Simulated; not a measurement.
# Br2O2I2, a composed functional: a self-consistent calculation at fixed positions

Program: an electronic-structure code (development build), plane waves with its own PAW datasets. The cell is a known structure type with other elements put in, at an estimated volume. It was generated, and needn't be a real material.

## Input

Lengths are in Å, energies in eV and positions fractional. Keys for the starting density, mixing and convergence are left out.

```yaml
crystal:
  lattice:
    - [4.08419, 0.0, 0.0]
    - [0.0, 4.08419, 0.0]
    - [0.0, 0.0, 9.264705]
  atoms:
    - { symbol: Br, position: [0.0, 0.5, 0.13] }
    - { symbol: Br, position: [0.5, 0.0, 0.87] }
    - { symbol: O, position: [0.0, 0.0, 0.0] }
    - { symbol: O, position: [0.5, 0.5, 0.0] }
    - { symbol: I, position: [0.0, 0.5, 0.67] }
    - { symbol: I, position: [0.5, 0.0, 0.33] }
kpoints:
  mp_grid: { grid: [3, 3, 1], shift: [0, 0, 0] }
magnetization:
  spin_polarized: false
scf:
  occupations: { method: fermi_dirac, width: 0.056 }
hamiltonian:
  pseudopotentials: { kind: paw }
  xc: { preset: r2scan0, exx: 0.183 }
basis:
  ecutwfc: 500
```

## Result

The hybrid ran on the mesh above. Its free energy and density were then corrected to a 5×5×2 mesh, by adding the change that an r2SCAN run showed between the two meshes.

- Free energy: -21763.5204 eV per cell, -3627.2534 eV per atom (its zero depends on the PAW datasets)
- Valence electrons: 60
- k-points at the start of the run: 3
- Spin: not polarised

Electrons near each atom are the smooth valence density's integral over a sphere (radii in Å: Br 1.40, O 0.95, I 1.40). The spheres may overlap, only waves up to 11 Å⁻¹ are summed, and the values aren't ionic charges.

| Atom | Electrons |
|---|---|
| Br 1 | 5.63 |
| Br 2 | 5.63 |
| O 3 | 5.31 |
| O 4 | 5.31 |
| I 5 | 14.92 |
| I 6 | 14.92 |

Long-wave Fourier components of the smooth valence density, as its integral over the cell times exp(-iG·r), in electrons:

| h k l | d, Å | Re | Im |
|---|---|---|---|
| 0 0 1 | 9.265 | 4.86 | 0.00 |
| 0 0 2 | 4.632 | -4.33 | 0.00 |
| 0 1 1 | 3.737 | 0.00 | -15.4 |
| 0 1 -1 | 3.737 | 0.00 | 15.4 |
| 1 0 1 | 3.737 | 0.00 | 15.4 |
| 1 0 -1 | 3.737 | 0.00 | -15.4 |
| 0 0 3 | 3.088 | 25.1 | 0.00 |
| 0 1 2 | 3.063 | 0.00 | 22.7 |
| 0 1 -2 | 3.063 | 0.00 | -22.7 |
| 1 0 2 | 3.063 | 0.00 | -22.7 |
| 1 0 -2 | 3.063 | 0.00 | 22.7 |
| 1 1 0 | 2.888 | -16.0 | 0.00 |
| 1 -1 0 | 2.888 | -16.0 | 0.00 |
| 1 1 1 | 2.757 | 14.1 | 0.00 |

This state isn't known to be the ground state.
